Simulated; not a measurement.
# Te4Cu4, r2SCAN: a self-consistent calculation at fixed positions

Program: an electronic-structure code (development build), plane waves with its own PAW datasets. The cell is a known structure type with other elements put in, at an estimated volume. It was generated, and needn't be a real material.

## Input

Lengths are in Å, energies in eV and positions fractional. Keys for the starting density, mixing and convergence are left out.

```yaml
crystal:
  lattice:
    - [5.285263, 0.0, 0.0]
    - [0.0, 4.309287, 0.0]
    - [0.0, 0.0, 8.012506]
  atoms:
    - { symbol: Te, position: [0.25, 0.5, 0.18132] }
    - { symbol: Te, position: [0.75, 0.5, 0.81868] }
    - { symbol: Cu, position: [0.25, 0.0, 0.41838] }
    - { symbol: Cu, position: [0.75, 0.0, 0.58162] }
    - { symbol: Te, position: [0.25, 0.0, 0.75927] }
    - { symbol: Te, position: [0.75, 0.0, 0.24073] }
    - { symbol: Cu, position: [0.0, 0.5, 0.5] }
    - { symbol: Cu, position: [0.5, 0.5, 0.5] }
kpoints:
  mp_grid: { grid: [4, 4, 3], shift: [0.5, 0.5, 0.5] }
magnetization:
  spin_polarized: false
scf:
  occupations: { method: methfessel_paxton, width: 0.0407 }
  lower_state_search: "off"
hamiltonian:
  pseudopotentials: { kind: paw }
  xc: r2scan
basis:
  ecutwfc: 500
```

## Result

- Free energy: -54502.8892 eV per cell, -6812.8611 eV per atom (its zero depends on the PAW datasets)
- Energy extrapolated to zero smearing: -54502.8882 eV per cell
- Valence electrons: 140
- k-points at the start of the run: 8
- Spin: not polarised

Electrons near each atom are the smooth valence density's integral over a sphere (radii in Å: Te 1.40, Cu 1.40). The spheres may overlap, only waves up to 11 Å⁻¹ are summed, and the values aren't ionic charges.

| Atom | Electrons |
|---|---|
| Te 1 | 13.92 |
| Te 2 | 13.92 |
| Cu 3 | 18.46 |
| Cu 4 | 18.46 |
| Te 5 | 13.94 |
| Te 6 | 13.94 |
| Cu 7 | 18.44 |
| Cu 8 | 18.44 |

Long-wave Fourier components of the smooth valence density, as its integral over the cell times exp(-iG·r), in electrons:

| h k l | d, Å | Re | Im |
|---|---|---|---|
| 0 0 1 | 8.012 | -54.1 | 0.00 |
| 1 0 1 | 4.412 | -14.1 | 0.00 |
| 1 0 -1 | 4.412 | 14.1 | 0.00 |
| 0 1 0 | 4.309 | -0.05 | 0.00 |
| 0 0 2 | 4.006 | 11.3 | 0.00 |
| 0 1 1 | 3.795 | -3.92 | 0.00 |
| 0 1 -1 | 3.795 | -3.92 | 0.00 |
| 1 0 2 | 3.193 | 12.9 | 0.00 |
| 1 0 -2 | 3.193 | -12.9 | 0.00 |
| 1 1 1 | 3.083 | 22.0 | 0.00 |
| 1 1 -1 | 3.083 | -22.0 | 0.00 |
| 1 -1 1 | 3.083 | 22.0 | 0.00 |
| 1 -1 -1 | 3.083 | -22.0 | 0.00 |
| 0 1 2 | 2.934 | -20.1 | 0.00 |

This state isn't known to be the ground state.
